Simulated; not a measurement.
# Ti2N2Br2, PBE: a self-consistent calculation at fixed positions

Program: an electronic-structure code (development build), plane waves with its own PAW datasets. The cell is disordered. It was generated, and needn't be a real material.

## Input

Lengths are in Å, energies in eV and positions fractional. Keys for the starting density, mixing and convergence are left out.

```yaml
crystal:
  lattice:
    - [5.530327, -0.447488, -0.122514]
    - [-0.707647, 3.930907, 0.718265]
    - [-0.395493, -0.59843, 5.041505]
  atoms:
    - { symbol: Ti, position: [0.838429, 0.178303, 0.766186] }
    - { symbol: Ti, position: [0.993997, 0.711205, 0.243178] }
    - { symbol: "N", position: [0.316617, 0.980119, 0.612422] }
    - { symbol: "N", position: [0.308129, 0.407642, 0.862126] }
    - { symbol: Br, position: [0.531675, 0.595516, 0.500765] }
    - { symbol: Br, position: [0.501494, 0.113241, 0.177524] }
kpoints:
  mp_grid: { grid: [4, 5, 4], shift: [0.0, 0.5, 0.5] }
magnetization:
  spin_polarized: false
scf:
  occupations: { method: fermi_dirac }
  lower_state_search: "off"
hamiltonian:
  pseudopotentials: { kind: paw }
  xc: pbe
basis:
  ecutwfc: 420
```

## Result

- Free energy: -11323.2840 eV per cell, -1887.2140 eV per atom (its zero depends on the PAW datasets)
- Energy extrapolated to zero smearing: -11323.1521 eV per cell
- Valence electrons: 48
- k-points at the start of the run: 40
- Spin: not polarised

Electrons near each atom are the smooth valence density's integral over a sphere (radii in Å: Ti 1.40, N 1.02, Br 1.40). The spheres may overlap, only waves up to 11 Å⁻¹ are summed, and the values aren't ionic charges.

| Atom | Electrons |
|---|---|
| Ti 1 | 10.43 |
| Ti 2 | 10.40 |
| N 3 | 4.36 |
| N 4 | 4.35 |
| Br 5 | 6.21 |
| Br 6 | 6.15 |

Long-wave Fourier components of the smooth valence density, as the integral over the cell of the density times exp(-iG·r), in electrons:

| h k l | d, Å | Re | Im |
|---|---|---|---|
| 1 0 0 | 5.351 | 1.45 | 1.67 |
| 0 0 1 | 5.064 | -1.82 | 1.67 |
| 0 1 0 | 3.917 | 2.05 | -1.42 |
| 1 0 -1 | 3.821 | 4.91 | 2.87 |
| 1 -1 0 | 3.623 | -4.39 | -3.05 |
| 1 0 1 | 3.551 | 1.42 | -2.21 |
| 0 1 1 | 3.183 | 12.7 | -1.56 |
| 1 -1 -1 | 3.096 | 13.7 | 1.48 |
| 0 1 -1 | 3.021 | -13.7 | -7.18 |
| 1 1 0 | 2.840 | 3.25 | 5.73 |
| 1 -1 1 | 2.817 | -14.2 | 2.28 |
| 2 0 0 | 2.675 | 3.75 | 9.56 |
| 0 0 2 | 2.532 | -11.5 | -0.67 |
| 2 -1 0 | 2.524 | -8.54 | -5.76 |

This state isn't known to be the ground state.
